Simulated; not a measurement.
# IrOs7Zr4, r2SCAN: a self-consistent calculation at fixed positions

Program: an electronic-structure code (development build), plane waves with its own PAW datasets. The cell is a crystal's, with a point defect. It was generated, and needn't be a real material.

## Input

Lengths are in Å, energies in eV and positions fractional. Keys for the starting density, mixing and convergence are left out.

```yaml
crystal:
  lattice:
    - [5.373864, -0.029272, -0.037196]
    - [-2.712283, 4.678248, -0.033385]
    - [-0.061117, -0.098626, 8.531408]
  atoms:
    - { symbol: Ir, position: [0.805982, 0.659729, 0.232568] }
    - { symbol: Os, position: [0.193099, 0.776424, 0.753204] }
    - { symbol: Os, position: [0.360394, 0.19189, 0.253501] }
    - { symbol: Os, position: [0.248645, 0.389895, 0.776676] }
    - { symbol: Os, position: [0.833792, 0.109878, 0.236158] }
    - { symbol: Os, position: [0.733697, 0.894586, 0.727075] }
    - { symbol: Zr, position: [0.297907, 0.613935, 0.059107] }
    - { symbol: Zr, position: [0.702699, 0.312837, 0.542836] }
    - { symbol: Zr, position: [0.357336, 0.68379, 0.429338] }
    - { symbol: Zr, position: [0.638501, 0.333593, 0.943214] }
    - { symbol: Os, position: [0.026878, 0.936117, 0.004778] }
    - { symbol: Os, position: [0.969608, 0.978711, 0.480319] }
kpoints:
  mp_grid: { grid: [4, 4, 2], shift: [0.5, 0.5, 0.0] }
magnetization:
  spin_polarized: false
scf:
  occupations: { method: cold, width: 0.0963 }
  lower_state_search: "off"
hamiltonian:
  pseudopotentials: { kind: paw }
  xc: r2scan
basis:
  ecutwfc: 500
```

## Result

- Free energy: -108513.6479 eV per cell, -9042.8040 eV per atom (its zero depends on the PAW datasets)
- Energy extrapolated to zero smearing: -108513.6450 eV per cell
- Valence electrons: 177
- k-points at the start of the run: 16
- Spin: not polarised

Electrons near each atom are the smooth valence density's integral over a sphere (radii in Å: Ir 1.40, Os 1.40, Zr 1.40). The spheres may overlap, only waves up to 11 Å⁻¹ are summed, and the values aren't ionic charges.

| Atom | Electrons |
|---|---|
| Ir 1 | 16.55 |
| Os 2 | 15.11 |
| Os 3 | 15.08 |
| Os 4 | 15.18 |
| Os 5 | 15.23 |
| Os 6 | 15.01 |
| Zr 7 | 10.11 |
| Zr 8 | 9.94 |
| Zr 9 | 9.96 |
| Zr 10 | 10.07 |
| Os 11 | 15.14 |
| Os 12 | 15.15 |

Long-wave Fourier components of the smooth valence density, as its integral over the cell times exp(-iG·r), in electrons:

| h k l | d, Å | Re | Im |
|---|---|---|---|
| 0 0 1 | 8.529 | 3.49 | -5.39 |
| 1 -1 0 | 4.678 | 21.9 | 0.66 |
| 0 1 0 | 4.662 | 15.4 | 8.39 |
| 1 0 0 | 4.633 | 14.6 | 2.17 |
| 0 0 2 | 4.265 | -23.1 | 0.88 |
| 0 1 -1 | 4.131 | 2.24 | 5.32 |
| 1 0 -1 | 4.112 | -13.2 | -7.94 |
| 1 -1 -1 | 4.103 | 14.8 | 1.08 |
| 1 -1 1 | 4.100 | -9.39 | -18.3 |
| 0 1 1 | 4.052 | -16.4 | -3.95 |
| 1 0 1 | 4.032 | 15.6 | -9.63 |
| 0 1 -2 | 3.183 | -1.95 | 1.94 |
| 1 0 -2 | 3.175 | -3.74 | 3.14 |
| 1 -1 -2 | 3.153 | -4.83 | -9.51 |

This state isn't known to be the ground state.
